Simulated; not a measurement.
# TiPbO3, r2SCAN +U: a self-consistent calculation at fixed positions

Program: an electronic-structure code (development build), plane waves with its own PAW datasets. The cell is strained, with displaced atoms. It was generated, and needn't be a real material.

## Input

Lengths are in Å, energies in eV and positions fractional. Keys for the starting density, mixing and convergence are left out.

```yaml
crystal:
  lattice:
    - [3.734617, 0.078984, -0.052565]
    - [0.078984, 3.986005, -0.025435]
    - [-0.055944, -0.027069, 4.258645]
  atoms:
    - { symbol: Ti, position: [0.99483, 0.002868, 0.034234] }
    - { symbol: Pb, position: [0.506005, 0.500878, 0.505808] }
    - { symbol: O, position: [0.999219, 0.005402, 0.607152] }
    - { symbol: O, position: [0.500326, 0.002903, 0.115937] }
    - { symbol: O, position: [0.994474, 0.497507, 0.108559] }
kpoints:
  mp_grid: { grid: [5, 5, 4], shift: [0.5, 0.0, 0.0] }
magnetization:
  spin_polarized: true
scf:
  occupations: { method: fermi_dirac }
hamiltonian:
  pseudopotentials: { kind: paw }
  xc: r2scan
  hubbard:
    projectors: all-electron-ortho-atomic
    sites: [{ species: Ti, l: d, u_eff: 6.58 }]
basis:
  ecutwfc: 500
```

## Result

- Free energy: -16130.3518 eV per cell, -3226.0704 eV per atom (its zero depends on the PAW datasets)
- Energy extrapolated to zero smearing: -16130.3518 eV per cell
- Valence electrons: 44
- k-points at the start of the run: 51
- Spin: collinear, with every site's spin moment under 0.01 μB

Electrons near each atom are the smooth valence density's integral over a sphere (radii in Å: Ti 1.40, Pb 1.40, O 0.95). The spheres may overlap, only waves up to 11 Å⁻¹ are summed, and the values aren't ionic charges.

| Atom | Electrons |
|---|---|
| Ti 1 | 11.82 |
| Pb 2 | 11.82 |
| O 3 | 5.74 |
| O 4 | 5.83 |
| O 5 | 5.76 |

Eigenvalues of the Hubbard occupation matrices (spin up; spin down):

- Ti 1 3d: 0.12 0.14 0.17 0.27 0.29; 0.12 0.14 0.17 0.27 0.29

Long-wave Fourier components of the smooth valence density, as the integral over the cell of the density times exp(-iG·r), in electrons:

| h k l | d, Å | Re | Im |
|---|---|---|---|
| 0 0 1 | 4.257 | 2.70 | -5.01 |
| 0 1 0 | 3.983 | 4.22 | -0.46 |
| 1 0 0 | 3.731 | 4.20 | 0.81 |
| 0 1 -1 | 2.926 | 10.4 | -1.06 |
| 0 1 1 | 2.892 | 10.2 | 0.71 |
| 1 0 -1 | 2.844 | 10.2 | -1.15 |
| 1 1 0 | 2.780 | 9.12 | -0.46 |
| 1 0 1 | 2.769 | 10.2 | 1.24 |
| 1 -1 0 | 2.670 | 8.74 | 0.14 |
| 1 1 -1 | 2.358 | -8.70 | -5.94 |
| 1 1 1 | 2.298 | -8.33 | 6.38 |
| 1 -1 -1 | 2.273 | -8.13 | -5.77 |
| 1 -1 1 | 2.250 | -8.21 | 6.16 |
| 0 0 2 | 2.129 | 11.2 | -12.4 |

This state isn't known to be the ground state.
